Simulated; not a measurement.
# Ta3Ge6I, PBE: a self-consistent calculation at fixed positions

Program: an electronic-structure code (development build), plane waves with its own PAW datasets. The cell is a crystal's, with a point defect. It was generated, and needn't be a real material.

## Input

Lengths are in Å, energies in eV and positions fractional. Keys for the starting density, mixing and convergence are left out.

```yaml
crystal:
  lattice:
    - [2.623495, 4.615948, 0.075612]
    - [-2.699619, 4.659899, -0.021697]
    - [0.150144, 0.048029, 8.169579]
  atoms:
    - { symbol: Ta, position: [0.510879, 0.48153, 0.504691] }
    - { symbol: Ta, position: [0.493074, 0.988831, 0.835258] }
    - { symbol: Ta, position: [0.010982, 0.49413, 0.179205] }
    - { symbol: Ge, position: [0.164341, 0.188489, 0.507944] }
    - { symbol: Ge, position: [0.823684, 0.351512, 0.830181] }
    - { symbol: Ge, position: [0.682052, 0.165546, 0.172394] }
    - { symbol: Ge, position: [0.8258, 0.837056, 0.504772] }
    - { symbol: Ge, position: [0.147923, 0.67441, 0.843159] }
    - { symbol: Ge, position: [0.325858, 0.842952, 0.173794] }
    - { symbol: I, position: [0.503909, 0.942898, 0.350082] }
kpoints:
  mp_grid: { grid: [4, 4, 3], shift: [0.5, 0.0, 0.5] }
magnetization:
  spin_polarized: false
scf:
  occupations: { method: fermi_dirac }
  lower_state_search: "off"
hamiltonian:
  pseudopotentials: { kind: paw }
  xc: pbe
basis:
  ecutwfc: 420
```

## Result

- Free energy: -63057.1366 eV per cell, -6305.7137 eV per atom (its zero depends on the PAW datasets)
- Energy extrapolated to zero smearing: -63056.9964 eV per cell
- Valence electrons: 140
- k-points at the start of the run: 24
- Spin: not polarised

Electrons near each atom are the smooth valence density's integral over a sphere (radii in Å: Ta 1.40, Ge 1.40, I 1.40). The spheres may overlap, only waves up to 11 Å⁻¹ are summed, and the values aren't ionic charges.

| Atom | Electrons |
|---|---|
| Ta 1 | 10.97 |
| Ta 2 | 10.77 |
| Ta 3 | 10.94 |
| Ge 4 | 13.68 |
| Ge 5 | 12.70 |
| Ge 6 | 13.10 |
| Ge 7 | 13.72 |
| Ge 8 | 12.70 |
| Ge 9 | 13.83 |
| I 10 | 16.90 |

Long-wave Fourier components of the smooth valence density, as its integral over the cell times exp(-iG·r), in electrons:

| h k l | d, Å | Re | Im |
|---|---|---|---|
| 0 0 1 | 8.165 | -10.3 | -12.5 |
| 0 1 0 | 4.648 | 13.5 | 3.70 |
| 1 1 0 | 4.637 | -12.1 | -4.57 |
| 1 0 0 | 4.582 | -9.15 | 1.60 |
| 0 1 -1 | 4.086 | -10.4 | 14.9 |
| 0 0 2 | 4.082 | -5.48 | 11.6 |
| 1 0 1 | 4.061 | 4.98 | 12.0 |
| 1 1 1 | 4.053 | 11.1 | 9.04 |
| 1 1 -1 | 4.011 | 15.6 | -6.04 |
| 0 1 1 | 3.995 | -5.81 | -14.1 |
| 1 0 -1 | 3.933 | 6.63 | -15.0 |
| 0 1 -2 | 3.108 | 5.36 | -4.14 |
| 1 0 2 | 3.107 | 4.61 | -5.50 |
| 1 1 2 | 3.083 | -1.26 | -6.34 |

This state isn't known to be the ground state.
